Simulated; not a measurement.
# RbCrCl4, PBEsol +U: a self-consistent calculation at fixed positions

Program: an electronic-structure code (development build), plane waves with its own PAW datasets. The cell is a crystal's, with a point defect. It was generated, and needn't be a real material.

## Input

Lengths are in Å, energies in eV and positions fractional. Keys for the starting density, mixing and convergence are left out.

```yaml
crystal:
  lattice:
    - [-0.010712, 4.907849, 0.045034]
    - [5.014969, -0.010712, 0.076576]
    - [2.38471, 2.379515, -7.633432]
  atoms:
    - { symbol: Rb, position: [0.614924, 0.624889, 0.739483] }
    - { symbol: Cr, position: [0.929288, 0.992995, 0.021926] }
    - { symbol: Cl, position: [0.693564, 0.176509, 0.677366] }
    - { symbol: Cl, position: [0.148078, 0.606419, 0.686726] }
    - { symbol: Cl, position: [0.316796, 0.847401, 0.319382] }
    - { symbol: Cl, position: [0.880841, 0.347586, 0.290765] }
kpoints:
  mp_grid: { grid: [4, 4, 3], shift: [0.5, 0.0, 0.5] }
magnetization:
  spin_polarized: true
scf:
  occupations: { method: fermi_dirac }
hamiltonian:
  pseudopotentials: { kind: paw }
  xc: pbesol
  hubbard:
    projectors: all-electron-ortho-atomic
    sites: [{ species: Cr, l: d, u_eff: 6.35 }]
    double_counting: amf
total_charge: -1
basis:
  ecutwfc: 420
```

## Result

- Free energy: -10809.5905 eV per cell, -1801.5984 eV per atom (its zero depends on the PAW datasets)
- Energy extrapolated to zero smearing: -10809.4949 eV per cell
- Valence electrons: 52
- k-points at the start of the run: 24
- Spin: collinear
- Total spin moment of the cell: about 0.3 μB

Electrons near each atom are the smooth valence density's integral over a sphere (radii in Å: Rb 1.40, Cr 1.40, Cl 1.28). The spheres may overlap, only waves up to 11 Å⁻¹ are summed, and the values aren't ionic charges. The spin moments are the program's own, from other spheres that don't overlap.

| Atom | Electrons | Spin moment, μB |
|---|---|---|
| Rb 1 | 7.85 | -0.02 |
| Cr 2 | 12.61 | 0.89 |
| Cl 3 | 6.29 | -0.05 |
| Cl 4 | 6.30 | -0.10 |
| Cl 5 | 6.06 | -0.23 |
| Cl 6 | 6.06 | -0.19 |

Eigenvalues of the Hubbard occupation matrices (spin up; spin down):

- Cr 2 3d: 0.00 0.01 0.97 0.97 0.98; 0.01 0.01 0.02 1.00 1.00

Long-wave Fourier components of the smooth valence density, as its integral over the cell times exp(-iG·r), in electrons:

| h k l | d, Å | Re | Im |
|---|---|---|---|
| 0 0 1 | 7.691 | 2.54 | 5.57 |
| 0 1 0 | 4.810 | 5.22 | 3.43 |
| 0 1 1 | 4.724 | 8.33 | -7.22 |
| 1 0 0 | 4.700 | 8.74 | 8.57 |
| 1 0 1 | 4.651 | 5.19 | -1.38 |
| 0 0 2 | 3.845 | -8.67 | -4.85 |
| 0 1 -1 | 3.640 | 13.4 | 6.66 |
| 1 0 -1 | 3.578 | 13.1 | 10.2 |
| 0 1 2 | 3.531 | 13.7 | -2.63 |
| 1 -1 0 | 3.515 | -2.33 | 5.99 |
| 1 0 2 | 3.513 | 14.1 | -1.66 |
| 1 1 1 | 3.498 | -1.95 | 3.94 |
| 1 1 0 | 3.227 | 14.1 | -0.29 |
| 1 -1 1 | 3.207 | 13.2 | 6.73 |

This state isn't known to be the ground state.
